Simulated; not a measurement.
# Fe4Yb2, HSE06: a self-consistent calculation at fixed positions

Program: an electronic-structure code (development build), plane waves with its own PAW datasets. The cell matches entry 1523019 of the Crystallography Open Database, at 1.045 times its volume per atom.

## Input

Lengths are in Å, energies in eV and positions fractional. Keys for the starting density, mixing and convergence are left out.

```yaml
crystal:
  lattice:
    - [0.0, 3.669311, 3.669311]
    - [3.669311, 0.0, 3.669311]
    - [3.669311, 3.669311, 0.0]
  atoms:
    - { symbol: Fe, position: [0.625, 0.625, 0.625] }
    - { symbol: Fe, position: [0.125, 0.625, 0.625] }
    - { symbol: Fe, position: [0.625, 0.625, 0.125] }
    - { symbol: Fe, position: [0.625, 0.125, 0.625] }
    - { symbol: Yb, position: [0.0, 0.0, 0.0] }
    - { symbol: Yb, position: [0.25, 0.25, 0.25] }
kpoints:
  mp_grid: { grid: [3, 3, 3], shift: [0, 0, 0] }
magnetization:
  spin_polarized: false
scf:
  occupations: { method: fermi_dirac }
hamiltonian:
  pseudopotentials: { kind: paw }
  xc: hse06
basis:
  ecutwfc: 420
```

## Result

The hybrid ran on the mesh above. Its free energy and density were then corrected to a 4×4×4 mesh, by adding the change that a PBE run showed between the two meshes.

- Free energy: -45493.8272 eV per cell, -7582.3045 eV per atom (its zero depends on the PAW datasets)
- Valence electrons: 112
- k-points at the start of the run: 4
- Spin: not polarised

Electrons near each atom are the smooth valence density's integral over a sphere (radii in Å: Fe 1.40, Yb 1.40). The spheres may overlap, only waves up to 11 Å⁻¹ are summed, and the values aren't ionic charges.

| Atom | Electrons |
|---|---|
| Fe 1 | 15.68 |
| Fe 2 | 15.68 |
| Fe 3 | 15.68 |
| Fe 4 | 15.68 |
| Yb 5 | 22.26 |
| Yb 6 | 22.26 |

Long-wave Fourier components of the smooth valence density, as its integral over the cell times exp(-iG·r), in electrons:

| h k l | d, Å | Re | Im |
|---|---|---|---|
| 0 0 1 | 4.237 | 0.49 | -0.49 |
| 0 1 0 | 4.237 | 0.49 | -0.49 |
| 1 0 0 | 4.237 | 0.49 | -0.49 |
| 1 1 1 | 4.237 | 0.49 | 0.49 |
| 0 1 -1 | 2.595 | 30.0 | 0.00 |
| 1 0 -1 | 2.595 | 30.0 | 0.00 |
| 1 1 2 | 2.595 | 30.0 | 0.00 |
| 1 2 1 | 2.595 | 30.0 | 0.00 |
| 1 -1 0 | 2.595 | 30.0 | 0.00 |
| 2 1 1 | 2.595 | 30.0 | 0.00 |
| 0 1 2 | 2.213 | 26.3 | 26.3 |
| 0 2 1 | 2.213 | 26.3 | 26.3 |
| 1 0 2 | 2.213 | 26.3 | 26.3 |
| 1 1 -1 | 2.213 | 26.3 | -26.3 |

This state isn't known to be the ground state.
